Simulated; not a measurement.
# Yb2B4Ti6, PBE +U: a self-consistent calculation at fixed positions

Program: an electronic-structure code (development build), plane waves with its own PAW datasets. The cell is a known structure type with other elements put in, at an estimated volume. It was generated, and needn't be a real material.

## Input

Lengths are in Å, energies in eV and positions fractional. Keys for the starting density, mixing and convergence are left out.

```yaml
crystal:
  lattice:
    - [5.21997103, 0.0, 0.0]
    - [-2.60998602, 4.52062791, 0.0]
    - [0.0, 0.0, 6.38943823]
  atoms:
    - { symbol: Yb, position: [0.0, 0.0, 0.0], spin: 1.0 }
    - { symbol: Yb, position: [0.0, 0.0, 0.5], spin: -1.0 }
    - { symbol: B, position: [0.3333, 0.6667, 0.0] }
    - { symbol: B, position: [0.3333, 0.6667, 0.5] }
    - { symbol: B, position: [0.6666, 0.3333, 0.0] }
    - { symbol: B, position: [0.6666, 0.3333, 0.5] }
    - { symbol: Ti, position: [0.5, 0.0, 0.25], spin: 1.0 }
    - { symbol: Ti, position: [0.5, 0.0, 0.75], spin: -1.0 }
    - { symbol: Ti, position: [0.5, 0.5, 0.25], spin: 1.0 }
    - { symbol: Ti, position: [0.5, 0.5, 0.75], spin: -1.0 }
    - { symbol: Ti, position: [0.0, 0.5, 0.25], spin: 1.0 }
    - { symbol: Ti, position: [0.0, 0.5, 0.75], spin: -1.0 }
kpoints:
  mp_grid: { grid: [4, 4, 3], shift: [0.0, 0.0, 0.0] }
magnetization:
  spin_polarized: true
scf:
  occupations: { method: fermi_dirac }
hamiltonian:
  pseudopotentials: { kind: paw }
  xc: pbe
  hubbard:
    projectors: all-electron-ortho-atomic
    sites:
      - { species: Ti, l: d, u_eff: 1.32 }
      - { species: Yb, l: f, u_eff: 3.23 }
basis:
  ecutwfc: 420
```

## Result

- Free energy: -43202.0936 eV per cell, -3600.1745 eV per atom (its zero depends on the PAW datasets)
- Energy extrapolated to zero smearing: -43201.9485 eV per cell
- Valence electrons: 132
- k-points at the start of the run: 17
- Spin: collinear
- Total spin moment of the cell: about 0.0 μB

Electrons near each atom are the smooth valence density's integral over a sphere (radii in Å: Yb 1.40, B 1.15, Ti 1.40). The spheres may overlap, only waves up to 11 Å⁻¹ are summed, and the values aren't ionic charges. The spin moments are the program's own, from other spheres that don't overlap.

| Atom | Electrons | Spin moment, μB |
|---|---|---|
| Yb 1 | 22.37 | 0.00 |
| Yb 2 | 22.37 | 0.00 |
| B 3 | 3.20 | 0.00 |
| B 4 | 3.20 | 0.00 |
| B 5 | 3.20 | 0.00 |
| B 6 | 3.20 | 0.00 |
| Ti 7 | 11.59 | 0.20 |
| Ti 8 | 11.59 | -0.20 |
| Ti 9 | 11.59 | 0.20 |
| Ti 10 | 11.59 | -0.20 |
| Ti 11 | 11.59 | 0.20 |
| Ti 12 | 11.59 | -0.20 |

Long-wave Fourier components of the smooth valence density, as its integral over the cell times exp(-iG·r), in electrons:

| h k l | d, Å | Re | Im |
|---|---|---|---|
| 0 1 0 | 4.521 | 16.4 | 0.00 |
| 1 -1 0 | 4.521 | 16.4 | 0.00 |
| 1 0 0 | 4.521 | 16.4 | 0.00 |
| 0 0 2 | 3.195 | -5.50 | 0.00 |
| 1 1 0 | 2.610 | 22.2 | 0.00 |
| 1 -2 0 | 2.610 | 22.2 | 0.00 |
| 2 -1 0 | 2.610 | 22.2 | 0.00 |
| 0 1 2 | 2.609 | 40.8 | 0.00 |
| 0 1 -2 | 2.609 | 40.8 | 0.00 |
| 1 -1 2 | 2.609 | 40.8 | 0.00 |
| 1 -1 -2 | 2.609 | 40.8 | 0.00 |
| 1 0 2 | 2.609 | 40.8 | 0.00 |
| 1 0 -2 | 2.609 | 40.8 | 0.00 |
| 0 2 0 | 2.260 | 58.5 | 0.00 |

This state isn't known to be the ground state.
